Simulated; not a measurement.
# Be4Si4K4S16, PBE: a self-consistent calculation at fixed positions

Program: an electronic-structure code (development build), plane waves with its own PAW datasets. The cell is a slab in vacuum. It was generated, and needn't be a real material.

## Input

Lengths are in Å, energies in eV and positions fractional. Keys for the starting density, mixing and convergence are left out.

```yaml
crystal:
  lattice:
    - [6.029751, 0.0, 0.0]
    - [-2.442456, -7.671438, 0.0]
    - [0.0, 0.0, 28.23367127]
  atoms:
    - { symbol: Be, position: [0.233173, 0.956182, 0.41362719] }
    - { symbol: Be, position: [0.239646, 0.967063, 0.63804966] }
    - { symbol: Be, position: [0.754323, 0.062444, 0.30105897] }
    - { symbol: Be, position: [0.705986, 0.073188, 0.52204822] }
    - { symbol: Si, position: [0.720183, 0.845538, 0.41729294] }
    - { symbol: Si, position: [0.660085, 0.836462, 0.63991987] }
    - { symbol: Si, position: [0.279105, 0.178317, 0.31133233] }
    - { symbol: Si, position: [0.241976, 0.197933, 0.52738366] }
    - { symbol: K, position: [0.2394, 0.458512, 0.42393823] }
    - { symbol: K, position: [0.194722, 0.480028, 0.63861713] }
    - { symbol: K, position: [0.73294, 0.553938, 0.3066696] }
    - { symbol: K, position: [0.762754, 0.603713, 0.53243323] }
    - { symbol: S, position: [0.460792, 0.770168, 0.46793015] }
    - { symbol: S, position: [0.432064, 0.803339, 0.69894103] }
    - { symbol: S, position: [0.512511, 0.229008, 0.36653769] }
    - { symbol: S, position: [0.525138, 0.258056, 0.58510278] }
    - { symbol: S, position: [0.443007, 0.234111, 0.46945192] }
    - { symbol: S, position: [0.440934, 0.240918, 0.69804859] }
    - { symbol: S, position: [0.496568, 0.804399, 0.36764631] }
    - { symbol: S, position: [0.46292, 0.80449, 0.58743023] }
    - { symbol: S, position: [0.904087, 0.663503, 0.42391406] }
    - { symbol: S, position: [0.841122, 0.664631, 0.64123471] }
    - { symbol: S, position: [0.080225, 0.355329, 0.314122] }
    - { symbol: S, position: [0.025126, 0.373426, 0.53573276] }
    - { symbol: S, position: [0.078746, 0.917395, 0.32974787] }
    - { symbol: S, position: [0.087564, 0.953616, 0.54873464] }
    - { symbol: S, position: [0.898664, 0.059316, 0.43376431] }
    - { symbol: S, position: [0.898387, 0.101689, 0.66143797] }
kpoints:
  mp_grid: { grid: [3, 3, 1], shift: [0.5, 0.0, 0.0] }
magnetization:
  spin_polarized: false
scf:
  occupations: { method: fermi_dirac }
  lower_state_search: "off"
hamiltonian:
  pseudopotentials: { kind: paw }
  xc: pbe
efield:
  axis: 3
  dipole_correction: true
basis:
  ecutwfc: 420
```

## Result

- Free energy: -23500.6528 eV per cell, -839.3090 eV per atom (its zero depends on the PAW datasets)
- Energy extrapolated to zero smearing: -23500.3363 eV per cell
- Valence electrons: 156
- k-points at the start of the run: 5
- Spin: not polarised

Electrons near each atom are the smooth valence density's integral over a sphere (radii in Å: Be 1.31, Si 1.40, K 1.40, S 1.32). The spheres may overlap, only waves up to 11 Å⁻¹ are summed, and the values aren't ionic charges.

| Atom | Electrons |
|---|---|
| Be 1 | 1.23 |
| Be 2 | 1.11 |
| Be 3 | 1.03 |
| Be 4 | 1.01 |
| Si 5 | 5.33 |
| Si 6 | 4.67 |
| Si 7 | 3.86 |
| Si 8 | 4.26 |
| K 9 | 7.93 |
| K 10 | 7.88 |
| K 11 | 7.84 |
| K 12 | 7.91 |
| S 13 | 5.42 |
| S 14 | 5.22 |
| S 15 | 5.39 |
| S 16 | 5.15 |
| S 17 | 5.46 |
| S 18 | 4.81 |
| S 19 | 5.55 |
| S 20 | 5.60 |
| S 21 | 5.40 |
| S 22 | 5.41 |
| S 23 | 5.32 |
| S 24 | 5.31 |
| S 25 | 5.32 |
| S 26 | 5.44 |
| S 27 | 5.71 |
| S 28 | 5.12 |

Long-wave Fourier components of the smooth valence density, as its integral over the cell times exp(-iG·r), in electrons:

| h k l | d, Å | Re | Im |
|---|---|---|---|
| 0 0 1 | 28.234 | -110 | -3.56 |
| 0 0 2 | 14.117 | 20.0 | 2.38 |
| 0 0 3 | 9.411 | 31.4 | 1.23 |
| 0 1 0 | 7.671 | -4.03 | 2.80 |
| 0 1 1 | 7.403 | 0.42 | -0.45 |
| 0 1 -1 | 7.403 | 5.74 | -6.02 |
| 0 0 4 | 7.058 | -19.5 | -1.13 |
| 0 1 2 | 6.740 | 0.14 | 3.25 |
| 0 1 -2 | 6.740 | -2.65 | 1.71 |
| 0 1 3 | 5.946 | 2.92 | -4.53 |
| 0 1 -3 | 5.946 | -2.05 | 7.90 |
| 1 0 0 | 5.746 | -4.89 | -2.16 |
| 0 0 5 | 5.647 | -9.95 | -3.53 |
| 1 0 1 | 5.630 | 5.37 | -4.16 |

This state isn't known to be the ground state.
